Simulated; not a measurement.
# O6Zr4Ge2, a composed functional: a self-consistent calculation at fixed positions

Program: an electronic-structure code (development build), plane waves with its own PAW datasets. The cell is a known structure type with other elements put in, then strained and with its atoms displaced. It was generated, and needn't be a real material.

## Input

Lengths are in Å, energies in eV and positions fractional. Keys for the starting density, mixing and convergence are left out.

```yaml
crystal:
  lattice:
    - [5.99267, -0.028352, 0.057002]
    - [3.021103, -5.284986, 0.109465]
    - [-0.045069, 0.073278, -4.591398]
  atoms:
    - { symbol: O, position: [0.405883, 0.741556, 0.97859] }
    - { symbol: O, position: [0.565327, 0.271647, 0.485248] }
    - { symbol: O, position: [0.870385, 0.711984, 0.492679] }
    - { symbol: O, position: [0.141805, 0.28196, 0.007331] }
    - { symbol: Zr, position: [0.502142, 0.65833, 0.440899] }
    - { symbol: Zr, position: [0.508897, 0.337259, 0.939041] }
    - { symbol: Zr, position: [0.842196, 0.645023, 0.949489] }
    - { symbol: Zr, position: [0.172135, 0.331095, 0.454091] }
    - { symbol: Ge, position: [0.1414, 0.007502, 0.860726] }
    - { symbol: Ge, position: [0.858368, 0.002045, 0.377569] }
    - { symbol: O, position: [0.123668, 0.002849, 0.508813] }
    - { symbol: O, position: [0.865503, 0.99278, 0.005117] }
kpoints:
  mp_grid: { grid: [4, 4, 4], shift: [0.5, 0.5, 0.5] }
magnetization:
  spin_polarized: false
scf:
  occupations: { method: fermi_dirac, width: 0.1466 }
  lower_state_search: "off"
hamiltonian:
  pseudopotentials: { kind: paw }
  xc: { exchange: r2scan, correlation: pbesol }
basis:
  ecutwfc: 500
```

## Result

- Free energy: -28841.9328 eV per cell, -2403.4944 eV per atom (its zero depends on the PAW datasets)
- Energy extrapolated to zero smearing: -28841.7750 eV per cell
- Valence electrons: 112
- k-points at the start of the run: 32
- Spin: not polarised

Electrons near each atom are the smooth valence density's integral over a sphere (radii in Å: O 0.95, Zr 1.40, Ge 1.40). The spheres may overlap, only waves up to 11 Å⁻¹ are summed, and the values aren't ionic charges.

| Atom | Electrons |
|---|---|
| O 1 | 5.92 |
| O 2 | 5.92 |
| O 3 | 5.86 |
| O 4 | 5.92 |
| Zr 5 | 10.32 |
| Zr 6 | 10.38 |
| Zr 7 | 10.40 |
| Zr 8 | 10.48 |
| Ge 9 | 15.61 |
| Ge 10 | 15.32 |
| O 11 | 6.18 |
| O 12 | 6.02 |

Long-wave Fourier components of the smooth valence density, as its integral over the cell times exp(-iG·r), in electrons:

| h k l | d, Å | Re | Im |
|---|---|---|---|
| 0 1 0 | 5.269 | 10.9 | -1.48 |
| 1 1 0 | 5.229 | 10.2 | -0.38 |
| 1 0 0 | 5.189 | 11.0 | -0.63 |
| 0 0 1 | 4.589 | -1.03 | 1.06 |
| 0 1 -1 | 3.515 | -1.05 | -0.34 |
| 1 1 -1 | 3.505 | -9.60 | -6.90 |
| 1 0 -1 | 3.439 | -8.91 | -4.43 |
| 1 0 1 | 3.435 | 8.84 | -3.73 |
| 0 1 1 | 3.408 | -0.71 | 0.93 |
| 1 1 1 | 3.395 | 8.52 | -5.69 |
| 1 2 0 | 3.042 | 33.5 | 0.41 |
| 1 -1 0 | 3.018 | 31.5 | -1.17 |
| 2 1 0 | 2.996 | -33.0 | -0.01 |
| 0 2 0 | 2.634 | 2.36 | -1.11 |

This state isn't known to be the ground state.
